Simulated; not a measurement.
# Nb4Li4Se8, a composed functional: a self-consistent calculation at fixed positions

Program: an electronic-structure code (development build), plane waves with its own PAW datasets. The cell is a known structure type with other elements put in, at an estimated volume. It was generated, and needn't be a real material.

## Input

Lengths are in Å, energies in eV and positions fractional. Keys for the starting density, mixing and convergence are left out.

```yaml
crystal:
  lattice:
    - [6.81713262, 0.0, 0.0]
    - [0.0, 8.22968798, 0.0]
    - [0.0, 0.0, 6.50753399]
  atoms:
    - { symbol: Nb, position: [0.07347, 0.87402, 0.62281] }
    - { symbol: Nb, position: [0.92653, 0.12598, 0.12281] }
    - { symbol: Nb, position: [0.42653, 0.37402, 0.12281] }
    - { symbol: Nb, position: [0.57347, 0.62598, 0.62281] }
    - { symbol: Li, position: [0.417, 0.877, 0.116] }
    - { symbol: Li, position: [0.583, 0.123, 0.616] }
    - { symbol: Li, position: [0.083, 0.377, 0.616] }
    - { symbol: Li, position: [0.917, 0.623, 0.116] }
    - { symbol: Se, position: [0.0662, 0.8836, 0.9894] }
    - { symbol: Se, position: [0.9338, 0.1164, 0.4894] }
    - { symbol: Se, position: [0.4338, 0.3836, 0.4894] }
    - { symbol: Se, position: [0.5662, 0.6164, 0.9894] }
    - { symbol: Se, position: [0.9056, 0.6367, 0.508] }
    - { symbol: Se, position: [0.0944, 0.3633, 0.008] }
    - { symbol: Se, position: [0.5944, 0.1367, 0.008] }
    - { symbol: Se, position: [0.4056, 0.8633, 0.508] }
kpoints:
  mp_grid: { grid: [3, 3, 3], shift: [0.0, 0.5, 0.0] }
magnetization:
  spin_polarized: false
scf:
  occupations: { method: fermi_dirac }
  lower_state_search: "off"
hamiltonian:
  pseudopotentials: { kind: paw }
  xc: { exchange: { slater: 0.3, pbe: 0.7 }, correlation: lyp }
basis:
  ecutwfc: 420
```

## Result

- Free energy: -62289.5453 eV per cell, -3893.0966 eV per atom (its zero depends on the PAW datasets)
- Energy extrapolated to zero smearing: -62289.3005 eV per cell
- Valence electrons: 192
- k-points at the start of the run: 8
- Spin: not polarised

Electrons near each atom are the smooth valence density's integral over a sphere (radii in Å: Nb 1.40, Li 1.40, Se 1.40). The spheres may overlap, only waves up to 11 Å⁻¹ are summed, and the values aren't ionic charges.

| Atom | Electrons |
|---|---|
| Nb 1 | 11.67 |
| Nb 2 | 11.67 |
| Nb 3 | 11.67 |
| Nb 4 | 11.67 |
| Li 5 | 2.79 |
| Li 6 | 2.79 |
| Li 7 | 2.79 |
| Li 8 | 2.79 |
| Se 9 | 15.38 |
| Se 10 | 15.38 |
| Se 11 | 15.38 |
| Se 12 | 15.38 |
| Se 13 | 15.36 |
| Se 14 | 15.36 |
| Se 15 | 15.36 |
| Se 16 | 15.36 |

Long-wave Fourier components of the smooth valence density, as its integral over the cell times exp(-iG·r), in electrons:

| h k l | d, Å | Re | Im |
|---|---|---|---|
| 1 1 0 | 5.250 | 27.5 | 0.00 |
| 1 -1 0 | 5.250 | 27.5 | 0.00 |
| 0 1 1 | 5.104 | -20.2 | -20.6 |
| 0 1 -1 | 5.104 | 20.2 | -20.6 |
| 0 2 0 | 4.115 | -2.22 | 0.00 |
| 1 1 1 | 4.086 | 7.69 | 9.01 |
| 1 1 -1 | 4.086 | -7.69 | 9.01 |
| 1 -1 1 | 4.086 | 7.69 | 9.01 |
| 1 -1 -1 | 4.086 | -7.69 | 9.01 |
| 1 2 0 | 3.523 | 64.0 | 0.00 |
| 1 -2 0 | 3.523 | -64.0 | 0.00 |
| 2 0 0 | 3.409 | 72.0 | 0.00 |
| 0 0 2 | 3.254 | 93.1 | -35.6 |
| 2 1 0 | 3.149 | 2.24 | 0.00 |

This state isn't known to be the ground state.
